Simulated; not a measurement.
# Ba2Ti2O6, r2SCAN +U: a self-consistent calculation at fixed positions

Program: an electronic-structure code (development build), plane waves with its own PAW datasets. The cell matches entry 1513252 of the Crystallography Open Database, at 1.045 times its volume per atom.

## Input

Lengths are in Å, energies in eV and positions fractional. Keys for the starting density, mixing and convergence are left out.

```yaml
crystal:
  lattice:
    - [4.04906921, 0.0, 0.0]
    - [0.0, 8.09813842, 0.0]
    - [0.0, 0.0, 4.10051334]
  atoms:
    - { symbol: Ba, position: [0.0, 0.0, 0.0] }
    - { symbol: Ba, position: [0.0, 0.5, 0.0] }
    - { symbol: Ti, position: [0.5, 0.25, 0.476] }
    - { symbol: Ti, position: [0.5, 0.75, 0.476] }
    - { symbol: O, position: [0.5, 0.25, 0.043] }
    - { symbol: O, position: [0.5, 0.75, 0.043] }
    - { symbol: O, position: [0.0, 0.25, 0.533] }
    - { symbol: O, position: [0.0, 0.75, 0.533] }
    - { symbol: O, position: [0.5, 0.0, 0.533] }
    - { symbol: O, position: [0.5, 0.5, 0.533] }
kpoints:
  mp_grid: { grid: [5, 3, 5], shift: [0.0, 0.0, 0.5] }
magnetization:
  spin_polarized: true
scf:
  occupations: { method: fermi_dirac }
hamiltonian:
  pseudopotentials: { kind: paw }
  xc: r2scan
  hubbard:
    projectors: all-electron-ortho-atomic
    sites: [{ species: Ti, l: d, u_eff: 5.1 }]
basis:
  ecutwfc: 500
```

## Result

- Free energy: -20358.8847 eV per cell, -2035.8885 eV per atom (its zero depends on the PAW datasets)
- Energy extrapolated to zero smearing: -20358.8847 eV per cell
- Valence electrons: 80
- k-points at the start of the run: 18
- Spin: collinear, with every site's spin moment under 0.01 μB

Electrons near each atom are the smooth valence density's integral over a sphere (radii in Å: Ba 1.40, Ti 1.40, O 0.95). The spheres may overlap, only waves up to 11 Å⁻¹ are summed, and the values aren't ionic charges.

| Atom | Electrons |
|---|---|
| Ba 1 | 7.41 |
| Ba 2 | 7.41 |
| Ti 3 | 11.59 |
| Ti 4 | 11.59 |
| O 5 | 5.79 |
| O 6 | 5.79 |
| O 7 | 5.74 |
| O 8 | 5.74 |
| O 9 | 5.74 |
| O 10 | 5.74 |

Long-wave Fourier components of the smooth valence density, as its integral over the cell times exp(-iG·r), in electrons:

| h k l | d, Å | Re | Im |
|---|---|---|---|
| 0 0 1 | 4.101 | -16.8 | -1.11 |
| 0 2 0 | 4.049 | -16.9 | 0.00 |
| 1 0 0 | 4.049 | -16.9 | 0.00 |
| 0 2 1 | 2.881 | 11.3 | 4.52 |
| 0 2 -1 | 2.881 | 11.3 | -4.52 |
| 1 0 1 | 2.881 | 11.3 | 4.52 |
| 1 0 -1 | 2.881 | 11.3 | -4.52 |
| 1 2 0 | 2.863 | 10.9 | 0.00 |
| 1 -2 0 | 2.863 | 10.9 | 0.00 |
| 1 2 1 | 2.348 | 14.3 | -6.86 |
| 1 2 -1 | 2.348 | 14.3 | 6.86 |
| 1 -2 1 | 2.348 | 14.3 | -6.86 |
| 1 -2 -1 | 2.348 | 14.3 | 6.86 |
| 0 0 2 | 2.050 | 28.4 | -5.57 |

This state isn't known to be the ground state.
